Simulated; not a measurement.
# SrHfO3, a composed functional: a self-consistent calculation at fixed positions

Program: an electronic-structure code (development build), plane waves with its own PAW datasets. The cell is strained, with displaced atoms. It was generated, and needn't be a real material.

## Input

Lengths are in Å, energies in eV and positions fractional. Keys for the starting density, mixing and convergence are left out.

```yaml
crystal:
  lattice:
    - [4.037865, 0.004007, 0.071715]
    - [0.004007, 4.053407, -0.039239]
    - [0.071715, -0.039239, 4.036307]
  atoms:
    - { symbol: Sr, position: [0.9776, 0.022712, 0.93113] }
    - { symbol: Hf, position: [0.535847, 0.470028, 0.475122] }
    - { symbol: O, position: [0.484202, 0.480482, 0.013756] }
    - { symbol: O, position: [0.031447, 0.499963, 0.500935] }
    - { symbol: O, position: [0.469314, 0.01722, 0.51267] }
kpoints:
  mp_grid: { grid: [5, 5, 5], shift: [0.0, 0.5, 0.5] }
magnetization:
  spin_polarized: false
scf:
  occupations: { method: fermi_dirac }
  lower_state_search: "off"
hamiltonian:
  pseudopotentials: { kind: paw }
  xc: { exchange: { slater: 0.58, b88: 0.42 }, correlation: vwn5 }
basis:
  ecutwfc: 420
```

## Result

- Free energy: -20842.0324 eV per cell, -4168.4065 eV per atom (its zero depends on the PAW datasets)
- Energy extrapolated to zero smearing: -20842.0324 eV per cell
- Valence electrons: 54
- k-points at the start of the run: 63
- Spin: not polarised

Electrons near each atom are the smooth valence density's integral over a sphere (radii in Å: Sr 1.40, Hf 1.40, O 0.95). The spheres may overlap, only waves up to 11 Å⁻¹ are summed, and the values aren't ionic charges.

| Atom | Electrons |
|---|---|
| Sr 1 | 8.05 |
| Hf 2 | 25.10 |
| O 3 | 5.82 |
| O 4 | 5.80 |
| O 5 | 5.83 |

Long-wave Fourier components of the smooth valence density, as the integral over the cell of the density times exp(-iG·r), in electrons:

| h k l | d, Å | Re | Im |
|---|---|---|---|
| 0 1 0 | 4.053 | -19.1 | -5.93 |
| 1 0 0 | 4.036 | -18.9 | 2.84 |
| 0 0 1 | 4.034 | -19.7 | -0.54 |
| 1 0 1 | 2.905 | 16.3 | 2.62 |
| 0 1 -1 | 2.887 | 16.3 | -2.66 |
| 1 1 0 | 2.863 | 16.8 | 0.83 |
| 1 -1 0 | 2.856 | 15.5 | -6.13 |
| 0 1 1 | 2.832 | 15.6 | 7.56 |
| 1 0 -1 | 2.804 | 15.2 | -6.26 |
| 1 -1 1 | 2.375 | -0.45 | 5.56 |
| 1 1 1 | 2.348 | -0.29 | -0.59 |
| 1 1 -1 | 2.322 | -0.34 | 2.44 |
| 1 -1 -1 | 2.289 | 1.74 | 8.08 |
| 0 2 0 | 2.026 | 23.1 | 3.95 |

This state isn't known to be the ground state.
